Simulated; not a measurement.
# Ge2O8Cd2Li4, r2SCAN: a self-consistent calculation at fixed positions

Program: an electronic-structure code (development build), plane waves with its own PAW datasets. The cell is strained, with displaced atoms. It was generated, and needn't be a real material.

## Input

Lengths are in Å, energies in eV and positions fractional. Keys for the starting density, mixing and convergence are left out.

```yaml
crystal:
  lattice:
    - [6.779616, 0.07128, 0.086629]
    - [0.05872, 5.725403, -0.106351]
    - [0.066928, -0.099741, 5.09846]
  atoms:
    - { symbol: Ge, position: [0.495486, 0.18794, 0.998724] }
    - { symbol: Ge, position: [0.999769, 0.809278, 0.496229] }
    - { symbol: O, position: [0.505036, 0.191002, 0.380049] }
    - { symbol: O, position: [0.00376, 0.806061, 0.874711] }
    - { symbol: O, position: [0.285626, 0.342904, 0.891662] }
    - { symbol: O, position: [0.218036, 0.671573, 0.384542] }
    - { symbol: O, position: [0.711691, 0.325806, 0.890725] }
    - { symbol: O, position: [0.785392, 0.670783, 0.385377] }
    - { symbol: Cd, position: [0.001666, 0.166088, 0.992984] }
    - { symbol: Cd, position: [0.504648, 0.818474, 0.485281] }
    - { symbol: Li, position: [0.259927, 0.336815, 0.510466] }
    - { symbol: Li, position: [0.240375, 0.6727, 0.016019] }
    - { symbol: Li, position: [0.744138, 0.319677, 0.513577] }
    - { symbol: Li, position: [0.760136, 0.660284, 0.026959] }
    - { symbol: O, position: [0.995927, 0.162956, 0.434984] }
    - { symbol: O, position: [0.500656, 0.846764, 0.937164] }
kpoints:
  mp_grid: { grid: [3, 3, 4], shift: [0.0, 0.5, 0.0] }
magnetization:
  spin_polarized: false
scf:
  occupations: { method: fermi_dirac }
  lower_state_search: "off"
hamiltonian:
  pseudopotentials: { kind: paw }
  xc: r2scan
basis:
  ecutwfc: 500
```

## Result

- Free energy: -30519.6873 eV per cell, -1907.4805 eV per atom (its zero depends on the PAW datasets)
- Energy extrapolated to zero smearing: -30519.6873 eV per cell
- Valence electrons: 128
- k-points at the start of the run: 19
- Spin: not polarised

Electrons near each atom are the smooth valence density's integral over a sphere (radii in Å: Ge 1.40, O 0.95, Cd 1.40, Li 1.40). The spheres may overlap, only waves up to 11 Å⁻¹ are summed, and the values aren't ionic charges.

| Atom | Electrons |
|---|---|
| Ge 1 | 14.09 |
| Ge 2 | 14.10 |
| O 3 | 5.69 |
| O 4 | 5.70 |
| O 5 | 5.75 |
| O 6 | 5.79 |
| O 7 | 5.76 |
| O 8 | 5.78 |
| Cd 9 | 18.74 |
| Cd 10 | 18.75 |
| Li 11 | 3.45 |
| Li 12 | 3.68 |
| Li 13 | 3.62 |
| Li 14 | 3.56 |
| O 15 | 5.61 |
| O 16 | 5.62 |

Long-wave Fourier components of the smooth valence density, as the integral over the cell of the density times exp(-iG·r), in electrons:

| h k l | d, Å | Re | Im |
|---|---|---|---|
| 1 0 0 | 6.777 | -0.18 | 0.18 |
| 0 1 0 | 5.721 | 19.5 | 0.79 |
| 0 0 1 | 5.094 | 0.23 | -1.54 |
| 1 1 0 | 4.419 | 1.02 | -1.71 |
| 1 -1 0 | 4.326 | 0.96 | 2.99 |
| 1 0 1 | 4.125 | 4.87 | 0.68 |
| 1 0 -1 | 4.021 | 4.09 | -3.28 |
| 0 1 -1 | 3.880 | -3.25 | -38.2 |
| 0 1 1 | 3.734 | 5.53 | -38.0 |
| 2 0 0 | 3.388 | 42.7 | -0.72 |
| 1 -1 1 | 3.375 | 5.26 | 1.13 |
| 1 1 -1 | 3.359 | 5.74 | -2.43 |
| 1 1 1 | 3.318 | 3.71 | 3.09 |
| 1 -1 -1 | 3.225 | 4.06 | -3.38 |

This state isn't known to be the ground state.
